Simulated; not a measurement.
# SrNd2NiO5, PBE +U: a self-consistent calculation at fixed positions

Program: an electronic-structure code (development build), plane waves with its own PAW datasets. The cell is a known structure type with other elements put in, then strained and with its atoms displaced. It was generated, and needn't be a real material.

## Input

Lengths are in Å, energies in eV and positions fractional. Keys for the starting density, mixing and convergence are left out.

```yaml
crystal:
  lattice:
    - [0.093678, 6.013722, 0.018242]
    - [3.868218, 0.060467, -0.054677]
    - [2.064121, 3.019184, -5.922872]
  atoms:
    - { symbol: Sr, position: [0.987815, 0.981132, 0.995961] }
    - { symbol: Nd, position: [0.721891, 0.215126, 0.575674], spin: 0.9 }
    - { symbol: Nd, position: [0.297929, 0.812656, 0.411689], spin: 0.9 }
    - { symbol: Ni, position: [0.524972, 0.50568, 0.983505], spin: 0.6 }
    - { symbol: O, position: [0.121268, 0.345388, 0.282271] }
    - { symbol: O, position: [0.59404, 0.370931, 0.281965] }
    - { symbol: O, position: [0.903228, 0.64087, 0.709873] }
    - { symbol: O, position: [0.397632, 0.625977, 0.717166] }
    - { symbol: O, position: [0.499221, 0.99161, 0.994722] }
kpoints:
  mp_grid: { grid: [4, 5, 3], shift: [0.0, 0.0, 0.5] }
magnetization:
  spin_polarized: true
  magnetic_field: 4.64
scf:
  occupations: { method: fermi_dirac }
hamiltonian:
  pseudopotentials: { kind: paw }
  xc: pbe
  hubbard:
    projectors: all-electron-ortho-atomic
    sites:
      - { species: Nd, l: f, u_eff: 5.47 }
      - { species: Ni, l: d, u_eff: 6.96 }
basis:
  ecutwfc: 420
```

## Result

- Free energy: -26890.4617 eV per cell, -2987.8291 eV per atom (its zero depends on the PAW datasets)
- Energy extrapolated to zero smearing: -26890.4616 eV per cell
- Valence electrons: 86
- k-points at the start of the run: 31
- Spin: collinear
- Total spin moment of the cell: about 8.0 μB

Electrons near each atom are the smooth valence density's integral over a sphere (radii in Å: Sr 1.40, Nd 1.40, Ni 1.38, O 0.95). The spheres may overlap, only waves up to 11 Å⁻¹ are summed, and the values aren't ionic charges. The spin moments are the program's own, from other spheres that don't overlap.

| Atom | Electrons | Spin moment, μB |
|---|---|---|
| Sr 1 | 7.93 | 0.00 |
| Nd 2 | 11.51 | 2.88 |
| Nd 3 | 11.56 | 2.88 |
| Ni 4 | 17.63 | 1.67 |
| O 5 | 5.63 | 0.01 |
| O 6 | 5.63 | 0.02 |
| O 7 | 5.65 | 0.02 |
| O 8 | 5.61 | 0.02 |
| O 9 | 5.73 | 0.03 |

Long-wave Fourier components of the smooth valence density, as its integral over the cell times exp(-iG·r), in electrons:

| h k l | d, Å | Re | Im |
|---|---|---|---|
| 0 0 1 | 5.903 | 5.73 | 1.25 |
| 1 0 0 | 5.372 | -19.8 | 2.41 |
| 1 0 1 | 5.342 | -20.8 | 2.22 |
| 0 1 1 | 3.705 | -12.8 | -0.41 |
| 0 1 0 | 3.643 | -12.2 | 0.70 |
| 1 0 -1 | 3.303 | -2.86 | 2.51 |
| 1 1 1 | 3.299 | -0.95 | 1.05 |
| 1 0 2 | 3.282 | -2.31 | 0.05 |
| 1 -1 0 | 3.206 | 1.47 | -2.02 |
| 2 0 1 | 3.006 | 17.1 | -2.24 |
| 0 0 2 | 2.951 | 12.3 | 3.38 |
| 1 1 2 | 2.905 | 24.3 | -0.26 |
| 1 1 0 | 2.855 | 23.3 | -2.92 |
| 1 -1 -1 | 2.850 | 23.5 | -1.70 |

This state isn't known to be the ground state. An open f shell has many self-consistent states, and a run often ends in a higher one.
